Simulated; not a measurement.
# Li2Be2B2O6, r2SCAN: a self-consistent calculation at fixed positions

Program: an electronic-structure code (development build), plane waves with its own PAW datasets. The cell is strained, with displaced atoms. It was generated, and needn't be a real material.

## Input

Lengths are in Å, energies in eV and positions fractional. Keys for the starting density, mixing and convergence are left out.

```yaml
crystal:
  lattice:
    - [4.706263, 0.002582, -0.012039]
    - [2.312071, 4.049502, -0.017144]
    - [1.838724, 1.459378, 5.336348]
  atoms:
    - { symbol: Li, position: [0.754929, 0.108941, 0.158116] }
    - { symbol: Li, position: [0.268403, 0.88453, 0.811338] }
    - { symbol: Be, position: [0.336037, 0.730452, 0.351671] }
    - { symbol: Be, position: [0.669955, 0.274255, 0.635963] }
    - { symbol: B, position: [0.06153, 0.421796, 0.262982] }
    - { symbol: B, position: [0.922807, 0.601311, 0.732207] }
    - { symbol: O, position: [0.08648, 0.715337, 0.238308] }
    - { symbol: O, position: [0.895301, 0.2988, 0.769383] }
    - { symbol: O, position: [0.336133, 0.08817, 0.245692] }
    - { symbol: O, position: [0.683772, 0.896819, 0.721959] }
    - { symbol: O, position: [0.271621, 0.556634, 0.646103] }
    - { symbol: O, position: [0.721775, 0.402268, 0.365607] }
kpoints:
  mp_grid: { grid: [5, 5, 4], shift: [0.0, 0.0, 0.0] }
magnetization:
  spin_polarized: false
scf:
  occupations: { method: cold, width: 0.0146 }
  lower_state_search: "off"
hamiltonian:
  pseudopotentials: { kind: paw }
  xc: r2scan
basis:
  ecutwfc: 500
```

## Result

- Free energy: -4336.3704 eV per cell, -361.3642 eV per atom (its zero depends on the PAW datasets)
- Energy extrapolated to zero smearing: -4336.3704 eV per cell
- Valence electrons: 52
- k-points at the start of the run: 51
- Spin: not polarised

Electrons near each atom are the smooth valence density's integral over a sphere (radii in Å: Li 1.40, Be 1.31, B 1.15, O 0.95). The spheres may overlap, only waves up to 11 Å⁻¹ are summed, and the values aren't ionic charges.

| Atom | Electrons |
|---|---|
| Li 1 | 3.98 |
| Li 2 | 3.60 |
| Be 3 | 5.02 |
| Be 4 | 5.53 |
| B 5 | 4.34 |
| B 6 | 5.31 |
| O 7 | 6.00 |
| O 8 | 5.99 |
| O 9 | 5.90 |
| O 10 | 6.07 |
| O 11 | 5.98 |
| O 12 | 5.98 |

Long-wave Fourier components of the smooth valence density, as its integral over the cell times exp(-iG·r), in electrons:

| h k l | d, Å | Re | Im |
|---|---|---|---|
| 0 0 1 | 5.345 | -6.64 | 0.35 |
| 1 0 0 | 4.033 | 4.02 | 0.97 |
| 0 1 0 | 3.908 | -2.78 | -0.43 |
| 1 1 1 | 3.852 | -1.71 | -1.48 |
| 1 1 0 | 3.720 | 1.46 | 0.99 |
| 0 1 1 | 3.639 | 4.30 | -1.48 |
| 1 0 1 | 3.501 | -3.11 | -0.62 |
| 1 0 -1 | 2.997 | 6.45 | -0.74 |
| 0 1 -1 | 2.824 | 7.85 | 0.95 |
| 1 1 2 | 2.747 | 15.7 | 2.14 |
| 0 0 2 | 2.672 | -22.1 | -1.62 |
| 1 1 -1 | 2.607 | -2.46 | -0.16 |
| 0 1 2 | 2.535 | 0.63 | -2.37 |
| 1 0 2 | 2.413 | -7.84 | 1.17 |

This state isn't known to be the ground state.
